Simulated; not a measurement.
# Hg2Co4Se8, r2SCAN: a self-consistent calculation at fixed positions

Program: an electronic-structure code (development build), plane waves with its own PAW datasets. The cell is a known structure type with other elements put in, then strained and with its atoms displaced. It was generated, and needn't be a real material.

## Input

Lengths are in Å, energies in eV and positions fractional. Keys for the starting density, mixing and convergence are left out.

```yaml
crystal:
  lattice:
    - [0.00338, 5.250962, 5.211704]
    - [5.227141, -0.014202, 5.229287]
    - [5.207911, 5.249316, 0.005027]
  atoms:
    - { symbol: Hg, position: [0.110378, 0.136738, 0.145787] }
    - { symbol: Hg, position: [0.853058, 0.875054, 0.88747] }
    - { symbol: Co, position: [0.484819, 0.497818, 0.527103] }
    - { symbol: Co, position: [0.98667, 0.494316, 0.520679] }
    - { symbol: Co, position: [0.493733, 0.507403, 0.996841] }
    - { symbol: Co, position: [0.472346, 0.005524, 0.531194] }
    - { symbol: Se, position: [0.26192, 0.24482, 0.26467] }
    - { symbol: Se, position: [0.268542, 0.758291, 0.736746] }
    - { symbol: Se, position: [0.255913, 0.282519, 0.717911] }
    - { symbol: Se, position: [0.752721, 0.268857, 0.739671] }
    - { symbol: Se, position: [0.724338, 0.258052, 0.26232] }
    - { symbol: Se, position: [0.722255, 0.774275, 0.74364] }
    - { symbol: Se, position: [0.2513, 0.730001, 0.255349] }
    - { symbol: Se, position: [0.735882, 0.74278, 0.270803] }
kpoints:
  mp_grid: { grid: [3, 3, 3], shift: [0.5, 0.0, 0.0] }
magnetization:
  spin_polarized: false
scf:
  occupations: { method: fermi_dirac }
  lower_state_search: "off"
hamiltonian:
  pseudopotentials: { kind: paw }
  xc: r2scan
basis:
  ecutwfc: 500
```

## Result

- Free energy: -92005.8867 eV per cell, -6571.8491 eV per atom (its zero depends on the PAW datasets)
- Energy extrapolated to zero smearing: -92005.8077 eV per cell
- Valence electrons: 236
- k-points at the start of the run: 14
- Spin: not polarised

Electrons near each atom are the smooth valence density's integral over a sphere (radii in Å: Hg 1.40, Co 1.39, Se 1.40). The spheres may overlap, only waves up to 11 Å⁻¹ are summed, and the values aren't ionic charges.

| Atom | Electrons |
|---|---|
| Hg 1 | 19.05 |
| Hg 2 | 19.14 |
| Co 3 | 16.54 |
| Co 4 | 16.43 |
| Co 5 | 16.37 |
| Co 6 | 16.58 |
| Se 7 | 15.20 |
| Se 8 | 15.16 |
| Se 9 | 15.14 |
| Se 10 | 15.21 |
| Se 11 | 15.14 |
| Se 12 | 15.26 |
| Se 13 | 15.08 |
| Se 14 | 15.16 |

Long-wave Fourier components of the smooth valence density, as its integral over the cell times exp(-iG·r), in electrons:

| h k l | d, Å | Re | Im |
|---|---|---|---|
| 0 1 0 | 6.059 | -11.8 | -1.34 |
| 1 1 1 | 6.037 | 10.5 | 0.69 |
| 1 0 0 | 6.032 | -16.1 | -1.00 |
| 0 0 1 | 6.029 | -16.9 | 5.27 |
| 1 0 1 | 5.257 | -1.36 | -0.05 |
| 1 1 0 | 5.218 | -1.78 | -1.84 |
| 0 1 1 | 5.216 | -1.81 | 3.40 |
| 1 -1 0 | 3.708 | 28.2 | 6.95 |
| 0 1 -1 | 3.708 | 29.6 | 6.29 |
| 2 1 1 | 3.699 | -29.3 | -3.18 |
| 1 1 2 | 3.697 | -28.7 | 5.35 |
| 1 2 1 | 3.697 | -28.6 | 2.15 |
| 1 0 -1 | 3.681 | 27.9 | 12.6 |
| 1 -1 1 | 3.172 | 35.1 | 1.12 |

This state isn't known to be the ground state.
